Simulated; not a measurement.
# MnO3Pb, PBE: a self-consistent calculation at fixed positions

Program: an electronic-structure code (development build), plane waves with its own PAW datasets. The cell is a known structure type with other elements put in, at an estimated volume. It was generated, and needn't be a real material.

## Input

Lengths are in Å, energies in eV and positions fractional. Keys for the starting density, mixing and convergence are left out.

```yaml
crystal:
  lattice:
    - [3.76132975, 0.0, 0.0]
    - [0.0, 3.76132975, 0.0]
    - [0.0, 0.0, 3.76132975]
  atoms:
    - { symbol: Mn, position: [0.0, 0.0, 0.0], spin: 3.0 }
    - { symbol: O, position: [0.5, 0.0, 0.0] }
    - { symbol: O, position: [0.0, 0.5, 0.0] }
    - { symbol: O, position: [0.0, 0.0, 0.5] }
    - { symbol: Pb, position: [0.5, 0.5, 0.5] }
kpoints:
  mp_grid: { grid: [5, 5, 5], shift: [0.0, 0.0, 0.0] }
magnetization:
  spin_polarized: true
scf:
  occupations: { method: fermi_dirac, width: 0.0807 }
hamiltonian:
  pseudopotentials: { kind: paw }
  xc: pbe
basis:
  ecutwfc: 420
```

## Result

- Free energy: -17506.7063 eV per cell, -3501.3413 eV per atom (its zero depends on the PAW datasets)
- Energy extrapolated to zero smearing: -17506.6893 eV per cell
- Valence electrons: 47
- k-points at the start of the run: 10
- Spin: collinear
- Total spin moment of the cell: about 2.9 μB

Electrons near each atom are the smooth valence density's integral over a sphere (radii in Å: Mn 1.40, O 0.95, Pb 1.40). The spheres may overlap, only waves up to 11 Å⁻¹ are summed, and the values aren't ionic charges. The spin moments are the program's own, from other spheres that don't overlap.

| Atom | Electrons | Spin moment, μB |
|---|---|---|
| Mn 1 | 16.08 | 2.37 |
| O 2 | 5.72 | 0.06 |
| O 3 | 5.72 | 0.06 |
| O 4 | 5.72 | 0.06 |
| Pb 5 | 11.88 | -0.01 |

Long-wave Fourier components of the smooth valence density, as the integral over the cell of the density times exp(-iG·r), in electrons:

| h k l | d, Å | Re | Im |
|---|---|---|---|
| 0 0 1 | 3.761 | 7.40 | 0.00 |
| 0 1 0 | 3.761 | 7.40 | 0.00 |
| 1 0 0 | 3.761 | 7.40 | 0.00 |
| 0 1 1 | 2.660 | 11.9 | 0.00 |
| 0 1 -1 | 2.660 | 11.9 | 0.00 |
| 1 0 1 | 2.660 | 11.9 | 0.00 |
| 1 0 -1 | 2.660 | 11.9 | 0.00 |
| 1 1 0 | 2.660 | 11.9 | 0.00 |
| 1 -1 0 | 2.660 | 11.9 | 0.00 |
| 1 1 1 | 2.172 | -6.98 | 0.00 |
| 1 1 -1 | 2.172 | -6.98 | 0.00 |
| 1 -1 1 | 2.172 | -6.98 | 0.00 |
| 1 -1 -1 | 2.172 | -6.98 | 0.00 |
| 0 0 2 | 1.881 | 19.1 | 0.00 |

This state isn't known to be the ground state.
